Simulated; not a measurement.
# BaMg2Li2Si2, PBE: a self-consistent calculation at fixed positions

Program: an electronic-structure code (development build), plane waves with its own PAW datasets. The cell matches entry 8101152 of the Crystallography Open Database, at 1.026 times its volume per atom.

## Input

Lengths are in Å, energies in eV and positions fractional. Keys for the starting density, mixing and convergence are left out.

```yaml
crystal:
  lattice:
    - [2.308479, 3.998398, 0.0]
    - [-2.308479, 3.998398, 0.0]
    - [-2.308479, 1.332796, 8.757899]
  atoms:
    - { symbol: Ba, position: [0.0, 0.0, 0.0] }
    - { symbol: Mg, position: [0.86439, 0.27122, 0.59317] }
    - { symbol: Mg, position: [0.13561, 0.72878, 0.40683] }
    - { symbol: Li, position: [0.42941, 0.14118, 0.28823] }
    - { symbol: Li, position: [0.57059, 0.85882, 0.71177] }
    - { symbol: Si, position: [0.7579, 0.4842, 0.2737] }
    - { symbol: Si, position: [0.2421, 0.5158, 0.7263] }
kpoints:
  mp_grid: { grid: [5, 5, 2], shift: [0.0, 0.0, 0.5] }
magnetization:
  spin_polarized: false
scf:
  occupations: { method: fermi_dirac }
  lower_state_search: "off"
hamiltonian:
  pseudopotentials: { kind: paw }
  xc: pbe
basis:
  ecutwfc: 420
```

## Result

- Free energy: -11480.3751 eV per cell, -1640.0536 eV per atom (its zero depends on the PAW datasets)
- Energy extrapolated to zero smearing: -11480.3554 eV per cell
- Valence electrons: 44
- k-points at the start of the run: 15
- Spin: not polarised

Electrons near each atom are the smooth valence density's integral over a sphere (radii in Å: Ba 1.40, Mg 1.40, Li 1.40, Si 1.40). The spheres may overlap, only waves up to 11 Å⁻¹ are summed, and the values aren't ionic charges.

| Atom | Electrons |
|---|---|
| Ba 1 | 7.35 |
| Mg 2 | 8.92 |
| Mg 3 | 8.92 |
| Li 4 | 2.76 |
| Li 5 | 2.76 |
| Si 6 | 3.16 |
| Si 7 | 3.16 |

Long-wave Fourier components of the smooth valence density, as its integral over the cell times exp(-iG·r), in electrons:

| h k l | d, Å | Re | Im |
|---|---|---|---|
| 0 0 1 | 8.758 | -9.54 | 0.00 |
| 0 0 2 | 4.379 | 3.45 | 0.00 |
| 1 1 0 | 3.953 | 11.9 | 0.00 |
| 0 1 1 | 3.953 | 11.9 | 0.00 |
| 1 0 0 | 3.953 | 11.9 | 0.00 |
| 1 1 1 | 3.825 | 1.63 | 0.00 |
| 0 1 0 | 3.825 | 1.63 | 0.00 |
| 1 0 -1 | 3.825 | 1.63 | 0.00 |
| 0 1 2 | 3.415 | -7.94 | 0.00 |
| 1 0 1 | 3.415 | -7.94 | 0.00 |
| 1 1 -1 | 3.415 | -7.94 | 0.00 |
| 1 1 2 | 3.182 | 0.37 | 0.00 |
| 0 1 -1 | 3.182 | 0.37 | 0.00 |
| 1 0 -2 | 3.182 | 0.37 | 0.00 |

This state isn't known to be the ground state.
